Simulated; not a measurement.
# H6Cs2Be2B, r2SCAN: a self-consistent calculation at fixed positions

Program: an electronic-structure code (development build), plane waves with its own PAW datasets. The cell is a crystal's, with a point defect. It was generated, and needn't be a real material.

## Input

Lengths are in Å, energies in eV and positions fractional. Keys for the starting density, mixing and convergence are left out.

```yaml
crystal:
  lattice:
    - [5.148332, -0.040268, 0.055322]
    - [-0.046897, 5.816681, 0.037808]
    - [-2.363786, 0.066653, 7.496883]
  atoms:
    - { symbol: H, position: [0.916942, 0.259728, 0.647171] }
    - { symbol: H, position: [0.092738, 0.76685, 0.359771] }
    - { symbol: Cs, position: [0.161372, 0.737143, 0.755004] }
    - { symbol: Cs, position: [0.840804, 0.23855, 0.24534] }
    - { symbol: H, position: [0.707276, 0.450422, 0.840961] }
    - { symbol: H, position: [0.306657, 0.931474, 0.18356] }
    - { symbol: H, position: [0.327691, 0.55217, 0.171375] }
    - { symbol: H, position: [0.666219, 0.045326, 0.813979] }
    - { symbol: Be, position: [0.773521, 0.245162, 0.767745] }
    - { symbol: Be, position: [0.246661, 0.746924, 0.214391] }
    - { symbol: B, position: [0.456724, 0.313129, 0.56522] }
kpoints:
  mp_grid: { grid: [4, 3, 3], shift: [0.0, 0.0, 0.0] }
magnetization:
  spin_polarized: false
scf:
  occupations: { method: fermi_dirac, width: 0.0109 }
  lower_state_search: "off"
hamiltonian:
  pseudopotentials: { kind: paw }
  xc: r2scan
total_charge: 1
basis:
  ecutwfc: 500
```

## Result

- Free energy: -11807.7907 eV per cell, -1073.4355 eV per atom (its zero depends on the PAW datasets)
- Energy extrapolated to zero smearing: -11807.7907 eV per cell
- Valence electrons: 30
- k-points at the start of the run: 19
- Spin: not polarised

Electrons near each atom are the smooth valence density's integral over a sphere (radii in Å: H 0.66, Cs 1.40, Be 1.31, B 1.15). The spheres may overlap, only waves up to 11 Å⁻¹ are summed, and the values aren't ionic charges.

| Atom | Electrons |
|---|---|
| H 1 | 0.67 |
| H 2 | 0.63 |
| Cs 3 | 6.66 |
| Cs 4 | 6.65 |
| H 5 | 0.64 |
| H 6 | 0.80 |
| H 7 | 0.73 |
| H 8 | 0.67 |
| Be 9 | 2.50 |
| Be 10 | 2.45 |
| B 11 | 1.85 |

Long-wave Fourier components of the smooth valence density, as its integral over the cell times exp(-iG·r), in electrons:

| h k l | d, Å | Re | Im |
|---|---|---|---|
| 0 0 1 | 7.521 | -0.71 | 0.80 |
| 0 1 0 | 5.816 | -0.84 | -1.77 |
| 1 0 0 | 4.926 | 4.42 | -0.79 |
| 1 0 -1 | 4.811 | -3.31 | 0.98 |
| 0 1 1 | 4.630 | -4.88 | 0.60 |
| 0 1 -1 | 4.572 | 5.65 | 2.76 |
| 1 -1 0 | 3.780 | -10.3 | -0.57 |
| 0 0 2 | 3.761 | -11.9 | -1.38 |
| 1 -1 -1 | 3.743 | -5.37 | 1.42 |
| 1 1 0 | 3.738 | 11.1 | 1.76 |
| 1 1 -1 | 3.672 | 4.63 | -0.72 |
| 1 0 1 | 3.663 | 1.67 | -0.26 |
| 1 0 -2 | 3.523 | -2.82 | -1.43 |
| 0 1 2 | 3.177 | -2.11 | -0.33 |

This state isn't known to be the ground state.
